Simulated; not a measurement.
# Pb3Pd6, PBE: a self-consistent calculation at fixed positions

Program: an electronic-structure code (development build), plane waves with its own PAW datasets. The cell is a known structure type with other elements put in, then strained and with its atoms displaced. It was generated, and needn't be a real material.

## Input

Lengths are in Å, energies in eV and positions fractional. Keys for the starting density, mixing and convergence are left out.

```yaml
crystal:
  lattice:
    - [3.582528, 0.000261, -0.000524]
    - [-1.791038, 3.104648, -0.005028]
    - [-0.002407, -0.028065, 16.434049]
  atoms:
    - { symbol: Pb, position: [0.98524, 0.967832, 0.001346] }
    - { symbol: Pb, position: [0.020681, 0.000559, 0.334301] }
    - { symbol: Pb, position: [0.683428, 0.349981, 0.661576] }
    - { symbol: Pd, position: [0.977047, 0.939659, 0.579636] }
    - { symbol: Pd, position: [0.273156, 0.633212, 0.092234] }
    - { symbol: Pd, position: [0.648487, 0.32427, 0.913084] }
    - { symbol: Pd, position: [0.363534, 0.674458, 0.757357] }
    - { symbol: Pd, position: [0.673763, 0.356142, 0.244308] }
    - { symbol: Pd, position: [0.333634, 0.679557, 0.415442] }
kpoints:
  mp_grid: { grid: [6, 6, 2], shift: [0.0, 0.0, 0.0] }
magnetization:
  spin_polarized: false
scf:
  occupations: { method: fermi_dirac }
  lower_state_search: "off"
hamiltonian:
  pseudopotentials: { kind: paw }
  xc: pbe
basis:
  ecutwfc: 420
```

## Result

- Free energy: -77551.0047 eV per cell, -8616.7783 eV per atom (its zero depends on the PAW datasets)
- Energy extrapolated to zero smearing: -77550.9472 eV per cell
- Valence electrons: 150
- k-points at the start of the run: 40
- Spin: not polarised

Electrons near each atom are the smooth valence density's integral over a sphere (radii in Å: Pb 1.40, Pd 1.40). The spheres may overlap, only waves up to 11 Å⁻¹ are summed, and the values aren't ionic charges.

| Atom | Electrons |
|---|---|
| Pb 1 | 12.52 |
| Pb 2 | 12.62 |
| Pb 3 | 12.58 |
| Pd 4 | 17.53 |
| Pd 5 | 17.35 |
| Pd 6 | 17.37 |
| Pd 7 | 17.26 |
| Pd 8 | 17.36 |
| Pd 9 | 17.50 |

Long-wave Fourier components of the smooth valence density, as the integral over the cell of the density times exp(-iG·r), in electrons:

| h k l | d, Å | Re | Im |
|---|---|---|---|
| 0 0 1 | 16.434 | 0.15 | -1.28 |
| 0 0 2 | 8.217 | -0.96 | -0.12 |
| 0 0 3 | 5.478 | 25.5 | 0.79 |
| 0 0 4 | 4.109 | -4.45 | -1.13 |
| 0 0 5 | 3.287 | 3.96 | 2.70 |
| 0 1 0 | 3.105 | -9.52 | 9.98 |
| 1 0 0 | 3.103 | -4.12 | -2.49 |
| 1 -1 0 | 3.103 | -6.07 | -2.74 |
| 0 1 -1 | 3.053 | -9.97 | -10.7 |
| 1 0 -1 | 3.050 | -3.06 | 8.66 |
| 1 -1 1 | 3.050 | -9.99 | -3.13 |
| 0 1 1 | 3.049 | -12.0 | -8.85 |
| 1 0 1 | 3.048 | -12.4 | -2.42 |
| 1 -1 -1 | 3.048 | -9.48 | -5.09 |

This state isn't known to be the ground state.
